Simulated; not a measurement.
# In2S3SeTl2, PBE: a self-consistent calculation at fixed positions

Program: an electronic-structure code (development build), plane waves with its own PAW datasets. The cell is a crystal's, with a point defect. It was generated, and needn't be a real material.

## Input

Lengths are in Å, energies in eV and positions fractional. Keys for the starting density, mixing and convergence are left out.

```yaml
crystal:
  lattice:
    - [-3.964931, 3.86572, 3.268021]
    - [3.943048, -3.99099, 3.390034]
    - [3.899438, 3.925497, -3.415859]
  atoms:
    - { symbol: In, position: [0.766928, 0.23927, 0.488551] }
    - { symbol: In, position: [0.282148, 0.796677, 0.536959] }
    - { symbol: S, position: [0.703934, 0.167517, 0.886596] }
    - { symbol: Se, position: [0.126291, 0.361308, 0.4998] }
    - { symbol: S, position: [0.310014, 0.811731, 0.167432] }
    - { symbol: S, position: [0.86561, 0.667386, 0.521809] }
    - { symbol: Tl, position: [0.247528, 0.283139, 0.977306] }
    - { symbol: Tl, position: [0.725281, 0.7375, 0.017743] }
kpoints:
  mp_grid: { grid: [4, 4, 4], shift: [0.0, 0.0, 0.0] }
magnetization:
  spin_polarized: false
scf:
  occupations: { method: fermi_dirac }
  lower_state_search: "off"
hamiltonian:
  pseudopotentials: { kind: paw }
  xc: pbe
basis:
  ecutwfc: 420
```

## Result

- Free energy: -42259.4444 eV per cell, -5282.4305 eV per atom (its zero depends on the PAW datasets)
- Energy extrapolated to zero smearing: -42259.4443 eV per cell
- Valence electrons: 86
- k-points at the start of the run: 36
- Spin: not polarised

Electrons near each atom are the smooth valence density's integral over a sphere (radii in Å: In 1.40, S 1.32, Se 1.40, Tl 1.40). The spheres may overlap, only waves up to 11 Å⁻¹ are summed, and the values aren't ionic charges.

| Atom | Electrons |
|---|---|
| In 1 | 11.97 |
| In 2 | 11.73 |
| S 3 | 5.27 |
| Se 4 | 15.67 |
| S 5 | 5.27 |
| S 6 | 5.38 |
| Tl 7 | 11.19 |
| Tl 8 | 11.17 |

Long-wave Fourier components of the smooth valence density, as its integral over the cell times exp(-iG·r), in electrons:

| h k l | d, Å | Re | Im |
|---|---|---|---|
| 1 -1 0 | 5.572 | -7.08 | 14.5 |
| 0 0 1 | 5.479 | -13.1 | 1.63 |
| 0 1 -1 | 5.156 | 2.06 | 6.44 |
| 1 0 -1 | 5.091 | -13.6 | 6.52 |
| 0 1 0 | 5.056 | -6.38 | -6.53 |
| 1 0 0 | 4.967 | 7.34 | -6.23 |
| 1 -1 -1 | 3.921 | 27.8 | -6.44 |
| 1 -1 1 | 3.893 | 27.7 | -6.81 |
| 1 1 -1 | 3.327 | -9.27 | 4.84 |
| 1 -2 1 | 3.146 | 11.4 | 3.70 |
| 1 -2 0 | 3.130 | -22.9 | -6.25 |
| 0 1 -2 | 3.120 | -21.8 | -8.34 |
| 1 0 -2 | 3.112 | 13.8 | -4.08 |
| 2 -1 -1 | 3.102 | -13.0 | -7.21 |

This state isn't known to be the ground state.
